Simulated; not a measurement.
# HoAu2Sn, PBE: a self-consistent calculation at fixed positions

Program: an electronic-structure code (development build), plane waves with its own PAW datasets. The cell is a known structure type with other elements put in, then strained and with its atoms displaced. It was generated, and needn't be a real material.

## Input

Lengths are in Å, energies in eV and positions fractional. Keys for the starting density, mixing and convergence are left out.

```yaml
crystal:
  lattice:
    - [0.001548, 3.507303, 3.524696]
    - [3.536473, -0.006149, 3.532393]
    - [3.529575, 3.508103, 0.000748]
  atoms:
    - { symbol: Ho, position: [0.00132, 0.01681, 0.993915] }
    - { symbol: Au, position: [0.251025, 0.258151, 0.240979] }
    - { symbol: Au, position: [0.723176, 0.772257, 0.752045] }
    - { symbol: Sn, position: [0.482099, 0.51164, 0.500563] }
kpoints:
  mp_grid: { grid: [5, 5, 5], shift: [0.5, 0.0, 0.5] }
magnetization:
  spin_polarized: false
scf:
  occupations: { method: fermi_dirac }
  lower_state_search: "off"
hamiltonian:
  pseudopotentials: { kind: paw }
  xc: pbe
basis:
  ecutwfc: 420
```

## Result

- Free energy: -43642.5356 eV per cell, -10910.6339 eV per atom (its zero depends on the PAW datasets)
- Energy extrapolated to zero smearing: -43642.1763 eV per cell
- Valence electrons: 73
- k-points at the start of the run: 63
- Spin: not polarised

Electrons near each atom are the smooth valence density's integral over a sphere (radii in Å: Ho 1.40, Au 1.40, Sn 1.40). The spheres may overlap, only waves up to 11 Å⁻¹ are summed, and the values aren't ionic charges.

| Atom | Electrons |
|---|---|
| Ho 1 | 18.97 |
| Au 2 | 17.86 |
| Au 3 | 17.86 |
| Sn 4 | 12.18 |

Long-wave Fourier components of the smooth valence density, as its integral over the cell times exp(-iG·r), in electrons:

| h k l | d, Å | Re | Im |
|---|---|---|---|
| 0 1 0 | 4.077 | 7.21 | -1.08 |
| 1 1 1 | 4.067 | 6.19 | -1.58 |
| 0 0 1 | 4.066 | 6.98 | 0.67 |
| 1 0 0 | 4.065 | 3.53 | -1.48 |
| 0 1 1 | 3.532 | -2.30 | 0.24 |
| 1 1 0 | 3.528 | -2.47 | -0.97 |
| 1 0 1 | 3.511 | -2.27 | -1.29 |
| 1 2 1 | 2.499 | 37.7 | -4.08 |
| 1 0 -1 | 2.493 | 37.6 | 1.37 |
| 1 -1 0 | 2.492 | 37.2 | 5.76 |
| 0 1 -1 | 2.491 | 37.6 | -4.42 |
| 1 1 2 | 2.488 | 37.8 | 0.35 |
| 2 1 1 | 2.486 | 37.5 | 1.71 |
| 0 2 1 | 2.131 | 2.49 | -0.58 |

This state isn't known to be the ground state.
